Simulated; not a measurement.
# Sm2Pd2O4H4, PBE: a self-consistent calculation at fixed positions

Program: an electronic-structure code (development build), plane waves with its own PAW datasets. The cell is disordered. It was generated, and needn't be a real material.

## Input

Lengths are in Å, energies in eV and positions fractional. Keys for the starting density, mixing and convergence are left out.

```yaml
crystal:
  lattice:
    - [5.545365, 0.097572, 0.677871]
    - [-0.223343, 4.93795, 0.202072]
    - [-1.028546, -0.832694, 5.163428]
  atoms:
    - { symbol: Sm, position: [0.083206, 0.199729, 0.222378] }
    - { symbol: Sm, position: [0.807738, 0.750438, 0.57429] }
    - { symbol: Pd, position: [0.497677, 0.251654, 0.644755] }
    - { symbol: Pd, position: [0.326324, 0.811868, 0.834102] }
    - { symbol: O, position: [0.789971, 0.764113, 0.076572] }
    - { symbol: O, position: [0.201204, 0.712425, 0.343196] }
    - { symbol: H, position: [0.722033, 0.140324, 0.952532] }
    - { symbol: H, position: [0.538265, 0.813856, 0.150643] }
    - { symbol: O, position: [0.892318, 0.250871, 0.769823] }
    - { symbol: O, position: [0.142508, 0.421418, 0.689297] }
    - { symbol: H, position: [0.408993, 0.552856, 0.439822] }
    - { symbol: H, position: [0.44356, 0.903379, 0.352647] }
kpoints:
  mp_grid: { grid: [3, 4, 4], shift: [0.5, 0.0, 0.0] }
magnetization:
  spin_polarized: false
scf:
  occupations: { method: fermi_dirac }
  lower_state_search: "off"
hamiltonian:
  pseudopotentials: { kind: paw }
  xc: pbe
basis:
  ecutwfc: 420
```

## Result

- Free energy: -32754.5410 eV per cell, -2729.5451 eV per atom (its zero depends on the PAW datasets)
- Energy extrapolated to zero smearing: -32753.7365 eV per cell
- Valence electrons: 96
- k-points at the start of the run: 26
- Spin: not polarised

Electrons near each atom are the smooth valence density's integral over a sphere (radii in Å: Sm 1.40, Pd 1.40, O 0.95, H 0.66). The spheres may overlap, only waves up to 11 Å⁻¹ are summed, and the values aren't ionic charges.

| Atom | Electrons |
|---|---|
| Sm 1 | 13.58 |
| Sm 2 | 13.63 |
| Pd 3 | 17.28 |
| Pd 4 | 17.18 |
| O 5 | 5.46 |
| O 6 | 5.50 |
| H 7 | 0.54 |
| H 8 | 0.55 |
| O 9 | 5.50 |
| O 10 | 5.53 |
| H 11 | 0.56 |
| H 12 | 0.57 |

Long-wave Fourier components of the smooth valence density, as its integral over the cell times exp(-iG·r), in electrons:

| h k l | d, Å | Re | Im |
|---|---|---|---|
| 1 0 0 | 5.568 | 0.98 | -9.00 |
| 0 0 1 | 5.282 | -10.2 | 20.8 |
| 0 1 0 | 4.916 | 4.66 | 3.22 |
| 1 0 -1 | 3.994 | 4.38 | 12.0 |
| 0 1 -1 | 3.813 | 6.88 | 7.48 |
| 1 -1 0 | 3.743 | -0.68 | 0.20 |
| 1 0 1 | 3.689 | 2.88 | -22.2 |
| 1 1 0 | 3.630 | -4.75 | -1.27 |
| 0 1 1 | 3.417 | 6.67 | 2.60 |
| 1 1 -1 | 3.197 | 15.2 | -20.4 |
| 1 -1 1 | 3.098 | 1.63 | -4.30 |
| 1 -1 -1 | 3.012 | -14.5 | 24.0 |
| 1 1 1 | 2.822 | -0.69 | -13.1 |
| 2 0 0 | 2.784 | -3.72 | 7.54 |

This state isn't known to be the ground state.
